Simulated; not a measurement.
# Te6Re6Ag, a composed functional: a self-consistent calculation at fixed positions

Program: an electronic-structure code (development build), plane waves with its own PAW datasets. The cell is a known structure type with other elements put in, then strained and with its atoms displaced. It was generated, and needn't be a real material.

## Input

Lengths are in Å, energies in eV and positions fractional. Keys for the starting density, mixing and convergence are left out.

```yaml
crystal:
  lattice:
    - [-0.058852, 4.629019, -0.029872]
    - [8.55431, -2.426501, -0.044781]
    - [4.345019, -0.004216, -8.432583]
  atoms:
    - { symbol: Te, position: [0.889152, 0.775878, 0.640146] }
    - { symbol: Te, position: [0.070005, 0.241626, 0.353767] }
    - { symbol: Re, position: [0.670054, 0.448443, 0.688236] }
    - { symbol: Re, position: [0.244048, 0.55501, 0.31504] }
    - { symbol: Ag, position: [0.057782, 0.017678, 0.994325] }
    - { symbol: Re, position: [0.839797, 0.689653, 0.391719] }
    - { symbol: Re, position: [0.123034, 0.297387, 0.620868] }
    - { symbol: Te, position: [0.814072, 0.636356, 0.074928] }
    - { symbol: Te, position: [0.217005, 0.386844, 0.887833] }
    - { symbol: Te, position: [0.541262, 0.080505, 0.716555] }
    - { symbol: Te, position: [0.42843, 0.89791, 0.249885] }
    - { symbol: Re, position: [0.664429, 0.393632, 0.399714] }
    - { symbol: Re, position: [0.352821, 0.649164, 0.582295] }
kpoints:
  mp_grid: { grid: [4, 3, 2], shift: [0.0, 0.5, 0.0] }
magnetization:
  spin_polarized: false
scf:
  occupations: { method: gaussian, width: 0.091 }
  lower_state_search: "off"
hamiltonian:
  pseudopotentials: { kind: paw }
  xc: { exchange: r2scan, correlation: pbesol }
basis:
  ecutwfc: 500
```

## Result

- Free energy: -114994.2098 eV per cell, -8845.7084 eV per atom (its zero depends on the PAW datasets)
- Energy extrapolated to zero smearing: -114994.1892 eV per cell
- Valence electrons: 205
- k-points at the start of the run: 14
- Spin: not polarised

Electrons near each atom are the smooth valence density's integral over a sphere (radii in Å: Te 1.40, Re 1.40, Ag 1.40). The spheres may overlap, only waves up to 11 Å⁻¹ are summed, and the values aren't ionic charges.

| Atom | Electrons |
|---|---|
| Te 1 | 14.31 |
| Te 2 | 14.31 |
| Re 3 | 13.84 |
| Re 4 | 13.86 |
| Ag 5 | 17.94 |
| Re 6 | 13.79 |
| Re 7 | 13.60 |
| Te 8 | 14.06 |
| Te 9 | 14.22 |
| Te 10 | 14.12 |
| Te 11 | 14.22 |
| Re 12 | 13.81 |
| Re 13 | 13.80 |

Long-wave Fourier components of the smooth valence density, as its integral over the cell times exp(-iG·r), in electrons:

| h k l | d, Å | Re | Im |
|---|---|---|---|
| 0 0 1 | 8.401 | -33.6 | 2.50 |
| 0 1 1 | 7.653 | 47.2 | 0.81 |
| 0 1 0 | 7.548 | -28.6 | 3.45 |
| 0 1 2 | 4.718 | 22.0 | -5.55 |
| 0 1 -1 | 4.644 | 8.77 | -3.36 |
| 1 -1 0 | 4.461 | 22.3 | -2.12 |
| 1 0 0 | 4.389 | 15.9 | -4.84 |
| 0 2 1 | 4.261 | 29.0 | -0.31 |
| 0 0 2 | 4.201 | -7.17 | -0.81 |
| 1 -1 -1 | 4.160 | 9.67 | -15.6 |
| 1 0 1 | 4.149 | 8.76 | -13.3 |
| 0 2 2 | 3.826 | -19.0 | -6.07 |
| 0 2 0 | 3.774 | 1.55 | -1.10 |
| 1 -1 1 | 3.751 | 15.7 | 2.05 |

This state isn't known to be the ground state.
